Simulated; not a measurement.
# Pd4Pb2Bi2In4P4, r2SCAN: a self-consistent calculation at fixed positions

Program: an electronic-structure code (development build), plane waves with its own PAW datasets. The cell is a stack of two films. It was generated, and needn't be a real material.

## Input

Lengths are in Å, energies in eV and positions fractional. Keys for the starting density, mixing and convergence are left out.

```yaml
crystal:
  lattice:
    - [5.187563, -0.098886, -0.102172]
    - [-0.695589, 5.716836, -0.128361]
    - [-0.26556, -0.315164, 13.430063]
  atoms:
    - { symbol: Pd, position: [0.653347, 0.227193, 0.27904] }
    - { symbol: Pd, position: [0.361223, 0.336962, 0.104974] }
    - { symbol: Pd, position: [0.312125, 0.820172, 0.385881] }
    - { symbol: Pd, position: [0.931573, 0.961761, 0.140325] }
    - { symbol: Pb, position: [0.792457, 0.727592, 0.359141] }
    - { symbol: Pb, position: [0.436104, 0.868442, 0.133157] }
    - { symbol: Bi, position: [0.880537, 0.44801, 0.07109] }
    - { symbol: Bi, position: [0.191267, 0.300778, 0.324969] }
    - { symbol: In, position: [0.533611, 0.587123, 0.690326] }
    - { symbol: In, position: [0.537248, 0.81404, 0.956769] }
    - { symbol: In, position: [0.025292, 0.993937, 0.621006] }
    - { symbol: In, position: [0.022278, 0.21895, 0.900819] }
    - { symbol: P, position: [0.530948, 0.962207, 0.493669] }
    - { symbol: P, position: [0.532155, 0.183126, 0.754233] }
    - { symbol: P, position: [0.01541, 0.398334, 0.573] }
    - { symbol: P, position: [0.03296, 0.635187, 0.841081] }
kpoints:
  mp_grid: { grid: [4, 3, 2], shift: [0.0, 0.5, 0.0] }
magnetization:
  spin_polarized: false
scf:
  occupations: { method: methfessel_paxton, width: 0.0707 }
  lower_state_search: "off"
hamiltonian:
  pseudopotentials: { kind: paw }
  xc: r2scan
basis:
  ecutwfc: 500
```

## Result

- Free energy: -102083.9272 eV per cell, -6380.2454 eV per atom (its zero depends on the PAW datasets)
- Energy extrapolated to zero smearing: -102083.9270 eV per cell
- Valence electrons: 202
- k-points at the start of the run: 14
- Spin: not polarised

Electrons near each atom are the smooth valence density's integral over a sphere (radii in Å: Pd 1.40, Pb 1.40, Bi 1.40, In 1.40, P 1.39). The spheres may overlap, only waves up to 11 Å⁻¹ are summed, and the values aren't ionic charges.

| Atom | Electrons |
|---|---|
| Pd 1 | 17.32 |
| Pd 2 | 17.32 |
| Pd 3 | 17.82 |
| Pd 4 | 17.34 |
| Pb 5 | 12.06 |
| Pb 6 | 12.30 |
| Bi 7 | 12.88 |
| Bi 8 | 12.81 |
| In 9 | 11.26 |
| In 10 | 11.45 |
| In 11 | 11.31 |
| In 12 | 11.38 |
| P 13 | 5.33 |
| P 14 | 4.11 |
| P 15 | 4.12 |
| P 16 | 4.12 |

Long-wave Fourier components of the smooth valence density, as its integral over the cell times exp(-iG·r), in electrons:

| h k l | d, Å | Re | Im |
|---|---|---|---|
| 0 0 1 | 13.410 | 17.9 | -51.0 |
| 0 0 2 | 6.705 | -8.88 | -11.2 |
| 0 1 0 | 5.697 | 14.5 | -3.62 |
| 0 1 -1 | 5.339 | 2.85 | -4.30 |
| 0 1 1 | 5.154 | -13.4 | -24.6 |
| 1 0 0 | 5.134 | -4.59 | -1.74 |
| 1 0 -1 | 4.869 | 2.21 | -1.10 |
| 1 0 1 | 4.723 | 0.26 | 13.8 |
| 0 0 3 | 4.470 | 22.8 | -20.1 |
| 0 1 -2 | 4.451 | 9.59 | 17.7 |
| 0 1 2 | 4.240 | -7.52 | 12.3 |
| 1 0 -2 | 4.169 | 3.40 | -5.51 |
| 1 -1 0 | 4.113 | 10.5 | 14.4 |
| 1 0 2 | 3.990 | 12.4 | -10.4 |

This state isn't known to be the ground state.
